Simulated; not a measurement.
# Li2Br4Cs2, a composed functional: a self-consistent calculation at fixed positions

Program: an electronic-structure code (development build), plane waves with its own PAW datasets. The cell is a known structure type with other elements put in, then strained and with its atoms displaced. It was generated, and needn't be a real material.

## Input

Lengths are in Å, energies in eV and positions fractional. Keys for the starting density, mixing and convergence are left out.

```yaml
crystal:
  lattice:
    - [0.001563, 4.31267, -0.005634]
    - [7.508776, -2.153627, 0.030344]
    - [-0.027869, 0.009882, -7.553305]
  atoms:
    - { symbol: Li, position: [0.121641, 0.228098, 0.254924] }
    - { symbol: Li, position: [0.929579, 0.779855, 0.714307] }
    - { symbol: Br, position: [0.030765, 0.995413, 0.034715] }
    - { symbol: Br, position: [0.971639, 0.001918, 0.535519] }
    - { symbol: Br, position: [0.290711, 0.59348, 0.75577] }
    - { symbol: Br, position: [0.686113, 0.372251, 0.232789] }
    - { symbol: Cs, position: [0.629284, 0.283484, 0.749296] }
    - { symbol: Cs, position: [0.434788, 0.774734, 0.250397] }
kpoints:
  mp_grid: { grid: [4, 3, 3], shift: [0.5, 0.5, 0.5] }
magnetization:
  spin_polarized: false
scf:
  occupations: { method: fermi_dirac }
  lower_state_search: "off"
hamiltonian:
  pseudopotentials: { kind: paw }
  xc: { exchange: r2scan, correlation: pbe }
basis:
  ecutwfc: 500
```

## Result

- Free energy: -22965.3796 eV per cell, -2870.6724 eV per atom (its zero depends on the PAW datasets)
- Energy extrapolated to zero smearing: -22965.3796 eV per cell
- Valence electrons: 52
- k-points at the start of the run: 18
- Spin: not polarised

Electrons near each atom are the smooth valence density's integral over a sphere (radii in Å: Li 1.40, Br 1.40, Cs 1.40). The spheres may overlap, only waves up to 11 Å⁻¹ are summed, and the values aren't ionic charges.

| Atom | Electrons |
|---|---|
| Li 1 | 2.85 |
| Li 2 | 2.91 |
| Br 3 | 6.21 |
| Br 4 | 6.24 |
| Br 5 | 6.20 |
| Br 6 | 6.18 |
| Cs 7 | 6.74 |
| Cs 8 | 6.73 |

Long-wave Fourier components of the smooth valence density, as its integral over the cell times exp(-iG·r), in electrons:

| h k l | d, Å | Re | Im |
|---|---|---|---|
| 0 0 1 | 7.553 | 0.24 | -0.02 |
| 0 1 0 | 7.509 | 3.44 | -0.88 |
| 0 1 -1 | 5.345 | -1.21 | 2.30 |
| 0 1 1 | 5.306 | -0.11 | -3.38 |
| 1 0 0 | 4.146 | 1.58 | 0.74 |
| 1 -1 0 | 4.144 | 3.12 | -0.34 |
| 0 0 2 | 3.777 | -13.3 | -4.94 |
| 0 2 0 | 3.755 | -2.24 | 3.73 |
| 1 -1 1 | 3.640 | 1.51 | -1.80 |
| 1 0 1 | 3.635 | -0.38 | 0.50 |
| 1 0 -1 | 3.634 | -0.84 | -3.15 |
| 1 -1 -1 | 3.626 | -2.54 | -1.19 |
| 0 1 -2 | 3.384 | 11.3 | 3.69 |
| 0 2 -1 | 3.372 | -4.73 | -1.44 |

This state isn't known to be the ground state.
